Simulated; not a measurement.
# Tb10Ge6, a composed functional: a self-consistent calculation at fixed positions

Program: an electronic-structure code (development build), plane waves with its own PAW datasets. The cell matches entry 1537979 of the Crystallography Open Database, at 1.007 times its volume per atom.

## Input

Lengths are in Å, energies in eV and positions fractional. Keys for the starting density, mixing and convergence are left out.

```yaml
crystal:
  lattice:
    - [8.51451825, 0.0, 0.0]
    - [-4.25725912, 7.37379331, 0.0]
    - [0.0, 0.0, 6.36559216]
  atoms:
    - { symbol: Tb, position: [0.3333, 0.6667, 0.0] }
    - { symbol: Tb, position: [0.6666, 0.3333, 0.5] }
    - { symbol: Tb, position: [0.6667, 0.3333, 0.0] }
    - { symbol: Tb, position: [0.3334, 0.6667, 0.5] }
    - { symbol: Ge, position: [0.61, 0.0, 0.25] }
    - { symbol: Ge, position: [0.61, 0.61, 0.75] }
    - { symbol: Ge, position: [0.0, 0.61, 0.25] }
    - { symbol: Ge, position: [0.39, 0.0, 0.75] }
    - { symbol: Ge, position: [0.39, 0.39, 0.25] }
    - { symbol: Ge, position: [0.0, 0.39, 0.75] }
    - { symbol: Tb, position: [0.25, 0.0, 0.25] }
    - { symbol: Tb, position: [0.25, 0.25, 0.75] }
    - { symbol: Tb, position: [0.0, 0.25, 0.25] }
    - { symbol: Tb, position: [0.75, 0.0, 0.75] }
    - { symbol: Tb, position: [0.75, 0.75, 0.25] }
    - { symbol: Tb, position: [0.0, 0.75, 0.75] }
kpoints:
  mp_grid: { grid: [3, 3, 3], shift: [0.0, 0.0, 0.5] }
magnetization:
  spin_polarized: false
scf:
  occupations: { method: fermi_dirac }
  lower_state_search: "off"
hamiltonian:
  pseudopotentials: { kind: paw }
  xc: { exchange: rpw86, correlation: lyp }
basis:
  ecutwfc: 420
```

## Result

- Free energy: -125918.9253 eV per cell, -7869.9328 eV per atom (its zero depends on the PAW datasets)
- Energy extrapolated to zero smearing: -125917.3934 eV per cell
- Valence electrons: 274
- k-points at the start of the run: 10
- Spin: not polarised

Electrons near each atom are the smooth valence density's integral over a sphere (radii in Å: Tb 1.40, Ge 1.40). The spheres may overlap, only waves up to 11 Å⁻¹ are summed, and the values aren't ionic charges.

| Atom | Electrons |
|---|---|
| Tb 1 | 16.99 |
| Tb 2 | 16.99 |
| Tb 3 | 16.99 |
| Tb 4 | 16.99 |
| Ge 5 | 13.12 |
| Ge 6 | 13.12 |
| Ge 7 | 13.12 |
| Ge 8 | 13.12 |
| Ge 9 | 13.12 |
| Ge 10 | 13.12 |
| Tb 11 | 16.86 |
| Tb 12 | 16.86 |
| Tb 13 | 16.86 |
| Tb 14 | 16.86 |
| Tb 15 | 16.86 |
| Tb 16 | 16.86 |

Long-wave Fourier components of the smooth valence density, as its integral over the cell times exp(-iG·r), in electrons:

| h k l | d, Å | Re | Im |
|---|---|---|---|
| 0 1 0 | 7.374 | -14.2 | 0.00 |
| 1 -1 0 | 7.374 | -14.2 | 0.00 |
| 1 0 0 | 7.374 | -14.2 | 0.00 |
| 1 1 0 | 4.257 | -2.38 | 0.00 |
| 1 -2 0 | 4.257 | -2.38 | 0.00 |
| 2 -1 0 | 4.257 | -2.38 | 0.00 |
| 0 2 0 | 3.687 | -23.7 | 0.00 |
| 2 -2 0 | 3.687 | -23.6 | 0.00 |
| 2 0 0 | 3.687 | -23.6 | 0.00 |
| 1 1 1 | 3.539 | -3.80 | 0.00 |
| 1 1 -1 | 3.539 | 3.80 | 0.00 |
| 1 -2 1 | 3.539 | -3.80 | 0.00 |
| 1 -2 -1 | 3.539 | 3.80 | 0.00 |
| 2 -1 1 | 3.539 | 3.80 | 0.00 |

A later search on this cell and these settings reached a state 35 meV per atom lower, so the state above isn't the ground state.
